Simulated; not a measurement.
# Ca4Au4Pb2, r2SCAN: a self-consistent calculation at fixed positions

Program: an electronic-structure code (development build), plane waves with its own PAW datasets. The cell matches entry 8100914 of the Crystallography Open Database, at 0.986 times its volume per atom.

## Input

Lengths are in Å, energies in eV and positions fractional. Keys for the starting density, mixing and convergence are left out.

```yaml
crystal:
  lattice:
    - [7.999531, 0.0, 0.0]
    - [0.0, 7.999531, 0.0]
    - [0.0, 0.0, 3.807092]
  atoms:
    - { symbol: Ca, position: [0.1733, 0.6733, 0.5] }
    - { symbol: Ca, position: [0.3267, 0.1733, 0.5] }
    - { symbol: Ca, position: [0.8267, 0.3267, 0.5] }
    - { symbol: Ca, position: [0.6733, 0.8267, 0.5] }
    - { symbol: Au, position: [0.62284, 0.12284, 0.0] }
    - { symbol: Au, position: [0.87716, 0.62284, 0.0] }
    - { symbol: Au, position: [0.37716, 0.87716, 0.0] }
    - { symbol: Au, position: [0.12284, 0.37716, 0.0] }
    - { symbol: Pb, position: [0.0, 0.0, 0.0] }
    - { symbol: Pb, position: [0.5, 0.5, 0.0] }
kpoints:
  mp_grid: { grid: [3, 3, 5], shift: [0.0, 0.0, 0.5] }
magnetization:
  spin_polarized: false
scf:
  occupations: { method: gaussian, width: 0.1389 }
  lower_state_search: "off"
hamiltonian:
  pseudopotentials: { kind: paw }
  xc: r2scan
basis:
  ecutwfc: 500
```

## Result

- Free energy: -83790.2591 eV per cell, -8379.0259 eV per atom (its zero depends on the PAW datasets)
- Energy extrapolated to zero smearing: -83790.2373 eV per cell
- Valence electrons: 144
- k-points at the start of the run: 9
- Spin: not polarised

Electrons near each atom are the smooth valence density's integral over a sphere (radii in Å: Ca 1.40, Au 1.40, Pb 1.40). The spheres may overlap, only waves up to 11 Å⁻¹ are summed, and the values aren't ionic charges.

| Atom | Electrons |
|---|---|
| Ca 1 | 8.45 |
| Ca 2 | 8.45 |
| Ca 3 | 8.45 |
| Ca 4 | 8.45 |
| Au 5 | 17.93 |
| Au 6 | 17.93 |
| Au 7 | 17.93 |
| Au 8 | 17.93 |
| Pb 9 | 12.04 |
| Pb 10 | 12.04 |

Long-wave Fourier components of the smooth valence density, as its integral over the cell times exp(-iG·r), in electrons:

| h k l | d, Å | Re | Im |
|---|---|---|---|
| 1 1 0 | 5.657 | -17.8 | 0.00 |
| 1 -1 0 | 5.657 | -17.8 | 0.00 |
| 0 2 0 | 4.000 | 5.19 | 0.00 |
| 2 0 0 | 4.000 | 5.19 | 0.00 |
| 0 0 1 | 3.807 | 48.0 | 0.00 |
| 1 2 0 | 3.578 | 18.9 | 0.00 |
| 1 -2 0 | 3.578 | -18.9 | 0.00 |
| 2 1 0 | 3.578 | -18.9 | 0.00 |
| 2 -1 0 | 3.578 | 18.9 | 0.00 |
| 1 1 1 | 3.158 | -4.44 | 0.00 |
| 1 1 -1 | 3.158 | -4.44 | 0.00 |
| 1 -1 1 | 3.158 | -4.44 | 0.00 |
| 1 -1 -1 | 3.158 | -4.44 | 0.00 |
| 2 2 0 | 2.828 | 21.0 | 0.00 |

This state isn't known to be the ground state.
